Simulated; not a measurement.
# Zr4C2S2, PBE: a self-consistent calculation at fixed positions

Program: an electronic-structure code (development build), plane waves with its own PAW datasets. The cell is strained, with displaced atoms. It was generated, and needn't be a real material.

## Input

Lengths are in Å, energies in eV and positions fractional. Keys for the starting density, mixing and convergence are left out.

```yaml
crystal:
  lattice:
    - [1.654104, 2.846397, 0.002609]
    - [-1.60217, 2.816413, -0.014968]
    - [0.062678, -0.025445, 11.756389]
  atoms:
    - { symbol: Zr, position: [0.329913, 0.3298, 0.098345] }
    - { symbol: Zr, position: [0.657959, 0.706377, 0.604998] }
    - { symbol: Zr, position: [0.327028, 0.301914, 0.397443] }
    - { symbol: Zr, position: [0.63116, 0.679859, 0.915851] }
    - { symbol: C, position: [0.00227, 0.993052, 0.012556] }
    - { symbol: C, position: [0.008046, 0.98309, 0.507418] }
    - { symbol: S, position: [0.654466, 0.671575, 0.259766] }
    - { symbol: S, position: [0.35448, 0.311186, 0.741777] }
kpoints:
  mp_grid: { grid: [6, 6, 2], shift: [0.5, 0.5, 0.5] }
magnetization:
  spin_polarized: false
scf:
  occupations: { method: fermi_dirac }
  lower_state_search: "off"
hamiltonian:
  pseudopotentials: { kind: paw }
  xc: pbe
basis:
  ecutwfc: 420
```

## Result

- Free energy: -19049.5349 eV per cell, -2381.1919 eV per atom (its zero depends on the PAW datasets)
- Energy extrapolated to zero smearing: -19049.5078 eV per cell
- Valence electrons: 68
- k-points at the start of the run: 36
- Spin: not polarised

Electrons near each atom are the smooth valence density's integral over a sphere (radii in Å: Zr 1.40, C 1.06, S 1.32). The spheres may overlap, only waves up to 11 Å⁻¹ are summed, and the values aren't ionic charges.

| Atom | Electrons |
|---|---|
| Zr 1 | 10.75 |
| Zr 2 | 10.71 |
| Zr 3 | 10.58 |
| Zr 4 | 10.58 |
| C 5 | 4.25 |
| C 6 | 4.05 |
| S 7 | 5.77 |
| S 8 | 5.73 |

Long-wave Fourier components of the smooth valence density, as the integral over the cell of the density times exp(-iG·r), in electrons:

| h k l | d, Å | Re | Im |
|---|---|---|---|
| 0 0 1 | 11.756 | 0.37 | -0.84 |
| 0 0 2 | 5.878 | 10.7 | -1.62 |
| 0 0 3 | 3.919 | 4.86 | -0.16 |
| 0 0 4 | 2.939 | -7.81 | 0.38 |
| 1 0 0 | 2.845 | -10.4 | -1.14 |
| 1 1 0 | 2.831 | -10.3 | -0.47 |
| 0 1 0 | 2.800 | -5.61 | 0.46 |
| 1 0 1 | 2.770 | -7.49 | -0.98 |
| 1 0 -1 | 2.761 | 5.91 | 0.68 |
| 1 1 -1 | 2.755 | -4.16 | -1.09 |
| 1 1 1 | 2.749 | 7.80 | 0.00 |
| 0 1 -1 | 2.731 | 5.83 | -0.48 |
| 0 1 1 | 2.717 | -8.64 | 0.79 |
| 1 0 2 | 2.568 | 3.17 | -0.82 |

This state isn't known to be the ground state.
